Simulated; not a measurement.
# InCdLi2, r2SCAN: a self-consistent calculation at fixed positions

Program: an electronic-structure code (development build), plane waves with its own PAW datasets. The cell is a known structure type with other elements put in, then strained and with its atoms displaced. It was generated, and needn't be a real material.

## Input

Lengths are in Å, energies in eV and positions fractional. Keys for the starting density, mixing and convergence are left out.

```yaml
crystal:
  lattice:
    - [-0.030765, 3.349582, 3.352989]
    - [3.283215, -0.009948, 3.332172]
    - [3.297756, 3.343305, -0.024488]
  atoms:
    - { symbol: In, position: [0.482102, 0.506702, 0.519674] }
    - { symbol: Cd, position: [0.036773, 0.988095, 0.021753] }
    - { symbol: Li, position: [0.249502, 0.235523, 0.241048] }
    - { symbol: Li, position: [0.736871, 0.753148, 0.743984] }
kpoints:
  mp_grid: { grid: [5, 5, 5], shift: [0.5, 0.0, 0.0] }
magnetization:
  spin_polarized: false
scf:
  occupations: { method: fermi_dirac }
  lower_state_search: "off"
hamiltonian:
  pseudopotentials: { kind: paw }
  xc: r2scan
basis:
  ecutwfc: 500
```

## Result

- Free energy: -14291.3963 eV per cell, -3572.8491 eV per atom (its zero depends on the PAW datasets)
- Energy extrapolated to zero smearing: -14291.3787 eV per cell
- Valence electrons: 39
- k-points at the start of the run: 63
- Spin: not polarised

Electrons near each atom are the smooth valence density's integral over a sphere (radii in Å: In 1.40, Cd 1.40, Li 1.40). The spheres may overlap, only waves up to 11 Å⁻¹ are summed, and the values aren't ionic charges.

| Atom | Electrons |
|---|---|
| In 1 | 11.46 |
| Cd 2 | 18.75 |
| Li 3 | 2.77 |
| Li 4 | 2.75 |

Long-wave Fourier components of the smooth valence density, as its integral over the cell times exp(-iG·r), in electrons:

| h k l | d, Å | Re | Im |
|---|---|---|---|
| 1 0 0 | 3.876 | 5.84 | -4.60 |
| 0 0 1 | 3.866 | 6.34 | -0.99 |
| 0 1 0 | 3.843 | 6.57 | 1.55 |
| 1 1 1 | 3.828 | 5.61 | -4.00 |
| 1 1 0 | 3.355 | 18.6 | -1.99 |
| 1 0 1 | 3.351 | 17.8 | -5.66 |
| 0 1 1 | 3.306 | 18.5 | -2.58 |
| 0 1 -1 | 2.372 | 19.9 | 2.78 |
| 1 0 -1 | 2.371 | 20.0 | 0.32 |
| 2 1 1 | 2.370 | 18.6 | -4.67 |
| 1 -1 0 | 2.359 | 19.5 | -2.40 |
| 1 1 2 | 2.348 | 18.9 | -5.06 |
| 1 2 1 | 2.339 | 19.6 | -2.42 |
| 2 1 0 | 2.028 | 4.01 | -4.42 |

This state isn't known to be the ground state.
